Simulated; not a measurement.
# Au2Ti, a composed functional: a self-consistent calculation at fixed positions

Program: an electronic-structure code (development build), plane waves with its own PAW datasets. The cell is a crystal's, with a point defect. It was generated, and needn't be a real material.

## Input

Lengths are in Å, energies in eV and positions fractional. Keys for the starting density, mixing and convergence are left out.

```yaml
crystal:
  lattice:
    - [6.553542, 0.00146, -0.062602]
    - [0.00073, 3.246334, -0.051149]
    - [-0.031301, -0.051149, 3.261015]
  atoms:
    - { symbol: Au, position: [0.996824, 0.043676, 0.00928] }
    - { symbol: Au, position: [0.505992, 0.01008, 0.984666] }
    - { symbol: Ti, position: [0.726916, 0.509163, 0.526922] }
kpoints:
  mp_grid: { grid: [3, 6, 6], shift: [0.5, 0.5, 0.0] }
magnetization:
  spin_polarized: false
scf:
  occupations: { method: fermi_dirac }
  lower_state_search: "off"
hamiltonian:
  pseudopotentials: { kind: paw }
  xc: { exchange: r2scan, correlation: pbesol }
basis:
  ecutwfc: 500
```

## Result

- Free energy: -28862.5308 eV per cell, -9620.8436 eV per atom (its zero depends on the PAW datasets)
- Energy extrapolated to zero smearing: -28862.4672 eV per cell
- Valence electrons: 50
- k-points at the start of the run: 54
- Spin: not polarised

Electrons near each atom are the smooth valence density's integral over a sphere (radii in Å: Au 1.40, Ti 1.40). The spheres may overlap, only waves up to 11 Å⁻¹ are summed, and the values aren't ionic charges.

| Atom | Electrons |
|---|---|
| Au 1 | 17.76 |
| Au 2 | 17.87 |
| Ti 3 | 10.71 |

Long-wave Fourier components of the smooth valence density, as its integral over the cell times exp(-iG·r), in electrons:

| h k l | d, Å | Re | Im |
|---|---|---|---|
| 1 0 0 | 6.553 | -1.51 | 11.4 |
| 2 0 0 | 3.276 | 17.7 | -2.68 |
| 0 0 1 | 3.259 | 17.5 | 1.80 |
| 0 1 0 | 3.245 | 16.9 | -3.76 |
| 1 0 -1 | 2.941 | 2.29 | -4.15 |
| 1 -1 0 | 2.908 | 0.93 | -3.70 |
| 1 1 0 | 2.908 | 0.36 | -8.58 |
| 1 0 1 | 2.896 | -0.14 | -7.95 |
| 0 1 -1 | 2.337 | 23.2 | -2.70 |
| 2 0 -1 | 2.333 | 22.8 | 1.90 |
| 2 -1 0 | 2.306 | 22.5 | 4.55 |
| 2 1 0 | 2.306 | 22.8 | -1.94 |
| 2 0 1 | 2.289 | 23.0 | 0.71 |
| 0 1 1 | 2.264 | 22.0 | -3.75 |

This state isn't known to be the ground state.
